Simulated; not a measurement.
# Cs4O8Na2PSb, LDA: a self-consistent calculation at fixed positions

Program: an electronic-structure code (development build), plane waves with its own PAW datasets. The cell is a crystal's, with a point defect. It was generated, and needn't be a real material.

## Input

Lengths are in Å, energies in eV and positions fractional. Keys for the starting density, mixing and convergence are left out.

```yaml
crystal:
  lattice:
    - [7.97559, 0.010395, 0.047389]
    - [0.007735, 6.274274, -0.019669]
    - [-0.167008, -0.019597, 6.093238]
  atoms:
    - { symbol: Cs, position: [0.511838, 0.761395, 0.286774] }
    - { symbol: Cs, position: [0.510772, 0.27296, 0.679139] }
    - { symbol: O, position: [0.163555, 0.739901, 0.050669] }
    - { symbol: O, position: [0.846309, 0.272796, 0.977095] }
    - { symbol: Cs, position: [0.193831, 0.219799, 0.207333] }
    - { symbol: Cs, position: [0.823232, 0.748822, 0.835175] }
    - { symbol: Na, position: [0.022005, 0.758604, 0.342655] }
    - { symbol: Na, position: [0.987465, 0.225885, 0.648021] }
    - { symbol: O, position: [0.16922, 0.539381, 0.624011] }
    - { symbol: O, position: [0.807485, 0.023384, 0.369975] }
    - { symbol: O, position: [0.842188, 0.477908, 0.337839] }
    - { symbol: O, position: [0.149762, 0.98966, 0.635956] }
    - { symbol: O, position: [0.442799, 0.773605, 0.787119] }
    - { symbol: O, position: [0.534932, 0.249323, 0.195883] }
    - { symbol: P, position: [0.241933, 0.693281, 0.782497] }
    - { symbol: Sb, position: [0.770485, 0.249533, 0.243111] }
kpoints:
  mp_grid: { grid: [3, 3, 3], shift: [0.0, 0.0, 0.5] }
magnetization:
  spin_polarized: false
scf:
  occupations: { method: fermi_dirac }
  lower_state_search: "off"
hamiltonian:
  pseudopotentials: { kind: paw }
  xc: lda
basis:
  ecutwfc: 420
```

## Result

- Free energy: -36459.3457 eV per cell, -2278.7091 eV per atom (its zero depends on the PAW datasets)
- Energy extrapolated to zero smearing: -36459.3457 eV per cell
- Valence electrons: 122
- k-points at the start of the run: 14
- Spin: not polarised

Electrons near each atom are the smooth valence density's integral over a sphere (radii in Å: Cs 1.40, O 0.95, Na 1.40, P 1.39, Sb 1.40). The spheres may overlap, only waves up to 11 Å⁻¹ are summed, and the values aren't ionic charges.

| Atom | Electrons |
|---|---|
| Cs 1 | 6.70 |
| Cs 2 | 6.69 |
| O 3 | 5.59 |
| O 4 | 5.79 |
| Cs 5 | 6.70 |
| Cs 6 | 6.69 |
| Na 7 | 8.50 |
| Na 8 | 8.64 |
| O 9 | 5.86 |
| O 10 | 5.91 |
| O 11 | 5.91 |
| O 12 | 5.50 |
| O 13 | 5.64 |
| O 14 | 5.67 |
| P 15 | 7.08 |
| Sb 16 | 15.99 |

Long-wave Fourier components of the smooth valence density, as its integral over the cell times exp(-iG·r), in electrons:

| h k l | d, Å | Re | Im |
|---|---|---|---|
| 1 0 0 | 7.974 | 16.4 | 9.06 |
| 0 1 0 | 6.274 | 1.20 | -9.01 |
| 0 0 1 | 6.094 | -7.63 | -12.1 |
| 1 1 0 | 4.936 | 21.5 | -0.60 |
| 1 -1 0 | 4.925 | -20.4 | 0.51 |
| 1 0 -1 | 4.893 | -26.4 | 2.24 |
| 1 0 1 | 4.793 | 11.6 | 0.65 |
| 0 1 -1 | 4.385 | 8.86 | 1.96 |
| 0 1 1 | 4.358 | -13.5 | 1.14 |
| 2 0 0 | 3.987 | -1.23 | 1.34 |
| 1 1 -1 | 3.871 | -4.89 | 3.51 |
| 1 -1 -1 | 3.846 | 3.40 | -11.5 |
| 1 -1 1 | 3.815 | -15.7 | 7.83 |
| 1 1 1 | 3.802 | 9.89 | -7.08 |

This state isn't known to be the ground state.
